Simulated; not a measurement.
# MoCl6K2, LDA: a self-consistent calculation at fixed positions

Program: an electronic-structure code (development build), plane waves with its own PAW datasets. The cell is disordered. It was generated, and needn't be a real material.

## Input

Lengths are in Å, energies in eV and positions fractional. Keys for the starting density, mixing and convergence are left out.

```yaml
crystal:
  lattice:
    - [6.636619, -0.215871, 0.259449]
    - [0.422073, 5.499031, -0.271529]
    - [0.293174, -1.130366, 7.24975]
  atoms:
    - { symbol: Mo, position: [0.845202, 0.213943, 0.779549] }
    - { symbol: Cl, position: [0.859091, 0.672702, 0.630909] }
    - { symbol: Cl, position: [0.633113, 0.837779, 0.945731] }
    - { symbol: Cl, position: [0.267369, 0.136417, 0.18336] }
    - { symbol: Cl, position: [0.3773, 0.494106, 0.856671] }
    - { symbol: Cl, position: [0.593, 0.377257, 0.45931] }
    - { symbol: Cl, position: [0.489648, 0.594096, 0.192796] }
    - { symbol: K, position: [0.991034, 0.651165, 0.184143] }
    - { symbol: K, position: [0.352352, 0.930793, 0.610186] }
kpoints:
  mp_grid: { grid: [3, 4, 3], shift: [0.5, 0.0, 0.5] }
magnetization:
  spin_polarized: false
scf:
  occupations: { method: fermi_dirac, width: 0.0675 }
  lower_state_search: "off"
hamiltonian:
  pseudopotentials: { kind: paw }
  xc: lda
total_charge: -1
basis:
  ecutwfc: 420
```

## Result

- Free energy: -14095.3907 eV per cell, -1566.1545 eV per atom (its zero depends on the PAW datasets)
- Energy extrapolated to zero smearing: -14095.2601 eV per cell
- Valence electrons: 75
- k-points at the start of the run: 19
- Spin: not polarised

Electrons near each atom are the smooth valence density's integral over a sphere (radii in Å: Mo 1.40, Cl 1.28, K 1.40). The spheres may overlap, only waves up to 11 Å⁻¹ are summed, and the values aren't ionic charges.

| Atom | Electrons |
|---|---|
| Mo 1 | 12.05 |
| Cl 2 | 6.13 |
| Cl 3 | 6.13 |
| Cl 4 | 6.13 |
| Cl 5 | 6.14 |
| Cl 6 | 6.10 |
| Cl 7 | 6.12 |
| K 8 | 7.81 |
| K 9 | 7.81 |

Long-wave Fourier components of the smooth valence density, as its integral over the cell times exp(-iG·r), in electrons:

| h k l | d, Å | Re | Im |
|---|---|---|---|
| 0 0 1 | 7.165 | 3.64 | 8.19 |
| 1 0 0 | 6.610 | -6.76 | 5.97 |
| 0 1 0 | 5.402 | -5.52 | 2.24 |
| 1 0 1 | 5.103 | -10.0 | 1.35 |
| 0 1 -1 | 4.809 | -7.82 | -4.56 |
| 1 0 -1 | 4.646 | 11.7 | -2.63 |
| 1 1 0 | 4.312 | 2.64 | -5.56 |
| 1 -1 0 | 4.065 | -0.48 | -3.00 |
| 0 1 1 | 3.945 | 4.90 | 7.78 |
| 1 -1 1 | 3.906 | -6.79 | 5.57 |
| 1 1 -1 | 3.871 | -6.64 | -3.85 |
| 0 0 2 | 3.583 | -11.6 | -8.08 |
| 1 1 1 | 3.540 | 1.24 | 11.0 |
| 0 1 -2 | 3.312 | -8.38 | 9.04 |

This state isn't known to be the ground state.
